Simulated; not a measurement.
# CdN2Br2Sr2F8Cu2, PBE +U: a self-consistent calculation at fixed positions

Program: an electronic-structure code (development build), plane waves with its own PAW datasets. The cell is a stack of two films. It was generated, and needn't be a real material.

## Input

Lengths are in Å, energies in eV and positions fractional. Keys for the starting density, mixing and convergence are left out.

```yaml
crystal:
  lattice:
    - [5.594826, 0.028831, -0.087428]
    - [-0.028831, -5.91822, -0.017345]
    - [-0.147738, 0.029309, 9.996083]
  atoms:
    - { symbol: Cd, position: [0.939019, 0.085614, 0.330859] }
    - { symbol: "N", position: [0.143952, 0.342991, 0.336337] }
    - { symbol: "N", position: [0.657419, 0.827758, 0.322709] }
    - { symbol: Br, position: [0.655571, 0.342736, 0.112486] }
    - { symbol: Br, position: [0.146207, 0.835984, 0.109736] }
    - { symbol: Sr, position: [0.667912, 0.251962, 0.547532] }
    - { symbol: Sr, position: [0.178014, 0.77413, 0.548266] }
    - { symbol: F, position: [0.842588, 0.906318, 0.681373] }
    - { symbol: F, position: [0.00172, 0.391837, 0.686283] }
    - { symbol: F, position: [0.509867, 0.582554, 0.687422] }
    - { symbol: F, position: [0.328292, 0.076979, 0.683476] }
    - { symbol: F, position: [0.346812, 0.09922, 0.923803] }
    - { symbol: F, position: [0.529256, 0.561295, 0.908008] }
    - { symbol: F, position: [0.024222, 0.403112, 0.938911] }
    - { symbol: F, position: [0.820551, 0.913788, 0.935187] }
    - { symbol: Cu, position: [0.679917, 0.718993, 0.802222] }
    - { symbol: Cu, position: [0.170468, 0.255973, 0.815406] }
kpoints:
  mp_grid: { grid: [3, 3, 2], shift: [0.0, 0.5, 0.5] }
magnetization:
  spin_polarized: false
scf:
  occupations: { method: fermi_dirac, width: 0.043 }
  lower_state_search: "off"
hamiltonian:
  pseudopotentials: { kind: paw }
  xc: pbe
  hubbard:
    projectors: all-electron-ortho-atomic
    sites: [{ species: Cu, l: d, u_eff: 6.62 }]
basis:
  ecutwfc: 420
```

## Result

- Free energy: -41381.2115 eV per cell, -2434.1889 eV per atom (its zero depends on the PAW datasets)
- Energy extrapolated to zero smearing: -41381.1529 eV per cell
- Valence electrons: 158
- k-points at the start of the run: 9
- Spin: not polarised

Electrons near each atom are the smooth valence density's integral over a sphere (radii in Å: Cd 1.40, N 1.02, Br 1.40, Sr 1.40, F 0.96, Cu 1.40). The spheres may overlap, only waves up to 11 Å⁻¹ are summed, and the values aren't ionic charges.

| Atom | Electrons |
|---|---|
| Cd 1 | 19.15 |
| N 2 | 4.46 |
| N 3 | 4.27 |
| Br 4 | 5.70 |
| Br 5 | 5.72 |
| Sr 6 | 7.98 |
| Sr 7 | 7.97 |
| F 8 | 6.71 |
| F 9 | 6.75 |
| F 10 | 6.82 |
| F 11 | 6.72 |
| F 12 | 6.67 |
| F 13 | 6.73 |
| F 14 | 6.65 |
| F 15 | 6.58 |
| Cu 16 | 20.43 |
| Cu 17 | 20.07 |

Eigenvalues of the Hubbard occupation matrices (for one spin):

- Cu 16 3d: 0.67 0.98 0.99 1.00 1.00
- Cu 17 3d: 0.65 0.98 0.99 1.00 1.00

Long-wave Fourier components of the smooth valence density, as its integral over the cell times exp(-iG·r), in electrons:

| h k l | d, Å | Re | Im |
|---|---|---|---|
| 0 0 1 | 9.992 | 5.88 | 43.4 |
| 0 1 0 | 5.918 | 11.7 | -11.2 |
| 1 0 0 | 5.593 | 16.9 | 7.94 |
| 0 1 -1 | 5.106 | -3.12 | 17.7 |
| 0 1 1 | 5.078 | -16.5 | -14.3 |
| 0 0 2 | 4.996 | -27.4 | 28.0 |
| 1 0 -1 | 4.945 | -12.0 | 11.7 |
| 1 0 1 | 4.818 | -1.94 | -17.5 |
| 1 -1 0 | 4.085 | 41.7 | 23.4 |
| 1 1 0 | 4.044 | -11.8 | -20.9 |
| 0 1 -2 | 3.829 | -12.5 | -5.88 |
| 0 1 2 | 3.806 | 7.12 | 7.39 |
| 1 -1 -1 | 3.806 | 14.6 | -27.4 |
| 1 0 -2 | 3.784 | -2.11 | -16.1 |

This state isn't known to be the ground state.
